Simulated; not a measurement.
# Ga2Na2P4K4, r2SCAN: a self-consistent calculation at fixed positions

Program: an electronic-structure code (development build), plane waves with its own PAW datasets. The cell is strained, with displaced atoms. It was generated, and needn't be a real material.

## Input

Lengths are in Å, energies in eV and positions fractional. Keys for the starting density, mixing and convergence are left out.

```yaml
crystal:
  lattice:
    - [0.159229, 0.014223, 6.448882]
    - [6.629508, 0.05811, 0.164503]
    - [3.298803, 7.071897, -3.126091]
  atoms:
    - { symbol: Ga, position: [0.771769, 0.543422, 0.995412] }
    - { symbol: Ga, position: [0.277976, 0.474533, 0.034201] }
    - { symbol: Na, position: [0.253371, 0.01573, 0.995241] }
    - { symbol: Na, position: [0.73754, 0.01482, 0.002141] }
    - { symbol: P, position: [0.578239, 0.609601, 0.166468] }
    - { symbol: P, position: [0.398564, 0.399318, 0.825486] }
    - { symbol: P, position: [0.888485, 0.796623, 0.82533] }
    - { symbol: P, position: [0.092345, 0.202076, 0.194843] }
    - { symbol: K, position: [0.815706, 0.450333, 0.637258] }
    - { symbol: K, position: [0.191246, 0.560269, 0.357975] }
    - { symbol: K, position: [0.660701, 0.04322, 0.368052] }
    - { symbol: K, position: [0.330619, 0.929754, 0.632017] }
kpoints:
  mp_grid: { grid: [3, 3, 3], shift: [0.5, 0.5, 0.0] }
magnetization:
  spin_polarized: false
scf:
  occupations: { method: fermi_dirac }
  lower_state_search: "off"
hamiltonian:
  pseudopotentials: { kind: paw }
  xc: r2scan
basis:
  ecutwfc: 500
```

## Result

- Free energy: -19770.4326 eV per cell, -1647.5360 eV per atom (its zero depends on the PAW datasets)
- Energy extrapolated to zero smearing: -19770.4325 eV per cell
- Valence electrons: 100
- k-points at the start of the run: 14
- Spin: not polarised

Electrons near each atom are the smooth valence density's integral over a sphere (radii in Å: Ga 1.40, Na 1.40, P 1.39, K 1.40). The spheres may overlap, only waves up to 11 Å⁻¹ are summed, and the values aren't ionic charges.

| Atom | Electrons |
|---|---|
| Ga 1 | 12.33 |
| Ga 2 | 12.20 |
| Na 3 | 8.36 |
| Na 4 | 8.39 |
| P 5 | 4.61 |
| P 6 | 4.48 |
| P 7 | 4.68 |
| P 8 | 4.51 |
| K 9 | 7.85 |
| K 10 | 7.86 |
| K 11 | 7.85 |
| K 12 | 7.87 |

Long-wave Fourier components of the smooth valence density, as the integral over the cell of the density times exp(-iG·r), in electrons:

| h k l | d, Å | Re | Im |
|---|---|---|---|
| 0 0 1 | 7.049 | 27.5 | -2.26 |
| 0 1 1 | 6.035 | -12.1 | 1.01 |
| 0 1 0 | 5.954 | -10.7 | 1.51 |
| 1 0 0 | 5.869 | -3.51 | -0.45 |
| 1 0 -1 | 5.851 | 3.69 | 0.03 |
| 1 1 0 | 4.737 | -8.01 | 0.68 |
| 1 -1 -1 | 4.508 | 1.56 | -0.16 |
| 1 1 1 | 3.960 | 8.25 | 0.96 |
| 1 1 -1 | 3.904 | -13.7 | 1.40 |
| 0 1 2 | 3.865 | -3.37 | 4.71 |
| 1 -1 -2 | 3.814 | 8.11 | -2.08 |
| 1 0 1 | 3.804 | -3.89 | 1.15 |
| 0 1 -1 | 3.801 | -4.28 | -2.12 |
| 1 0 -2 | 3.790 | 1.79 | 0.91 |

This state isn't known to be the ground state.
